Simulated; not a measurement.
# Ho2O2Br2, r2SCAN: a self-consistent calculation at fixed positions

Program: an electronic-structure code (development build), plane waves with its own PAW datasets. The cell is a known structure type with other elements put in, at an estimated volume. It was generated, and needn't be a real material.

## Input

Lengths are in Å, energies in eV and positions fractional. Keys for the starting density, mixing and convergence are left out.

```yaml
crystal:
  lattice:
    - [3.642327, 0.0, 0.0]
    - [0.0, 3.642327, 0.0]
    - [0.0, 0.0, 8.588224]
  atoms:
    - { symbol: Ho, position: [0.0, 0.5, 0.125] }
    - { symbol: Ho, position: [0.5, 0.0, 0.875] }
    - { symbol: O, position: [0.0, 0.0, 0.0] }
    - { symbol: O, position: [0.5, 0.5, 0.0] }
    - { symbol: Br, position: [0.0, 0.5, 0.68] }
    - { symbol: Br, position: [0.5, 0.0, 0.32] }
kpoints:
  mp_grid: { grid: [5, 5, 2], shift: [0.0, 0.0, 0.0] }
magnetization:
  spin_polarized: false
scf:
  occupations: { method: fermi_dirac, width: 0.0142 }
  lower_state_search: "off"
hamiltonian:
  pseudopotentials: { kind: paw }
  xc: r2scan
basis:
  ecutwfc: 500
```

## Result

- Free energy: -29389.5555 eV per cell, -4898.2592 eV per atom (its zero depends on the PAW datasets)
- Energy extrapolated to zero smearing: -29389.5423 eV per cell
- Valence electrons: 68
- k-points at the start of the run: 12
- Spin: not polarised

Electrons near each atom are the smooth valence density's integral over a sphere (radii in Å: Ho 1.40, O 0.95, Br 1.40). The spheres may overlap, only waves up to 11 Å⁻¹ are summed, and the values aren't ionic charges.

| Atom | Electrons |
|---|---|
| Ho 1 | 19.30 |
| Ho 2 | 19.30 |
| O 3 | 5.90 |
| O 4 | 5.90 |
| Br 5 | 6.17 |
| Br 6 | 6.17 |

Long-wave Fourier components of the smooth valence density, as its integral over the cell times exp(-iG·r), in electrons:

| h k l | d, Å | Re | Im |
|---|---|---|---|
| 0 0 1 | 8.588 | 33.9 | 0.00 |
| 0 0 2 | 4.294 | 4.88 | 0.00 |
| 0 1 1 | 3.353 | 0.00 | 14.1 |
| 0 1 -1 | 3.353 | 0.00 | -14.1 |
| 1 0 1 | 3.353 | 0.00 | -14.1 |
| 1 0 -1 | 3.353 | 0.00 | 14.1 |
| 0 0 3 | 2.863 | -4.70 | 0.00 |
| 0 1 2 | 2.778 | 0.00 | 29.4 |
| 0 1 -2 | 2.778 | 0.00 | -29.4 |
| 1 0 2 | 2.778 | 0.00 | -29.4 |
| 1 0 -2 | 2.778 | 0.00 | 29.4 |
| 1 1 0 | 2.575 | -20.0 | 0.00 |
| 1 -1 0 | 2.575 | -20.0 | 0.00 |
| 1 1 1 | 2.467 | -7.05 | 0.00 |

A later search on this cell and these settings reached a state 89 meV per atom lower, so the state above isn't the ground state.
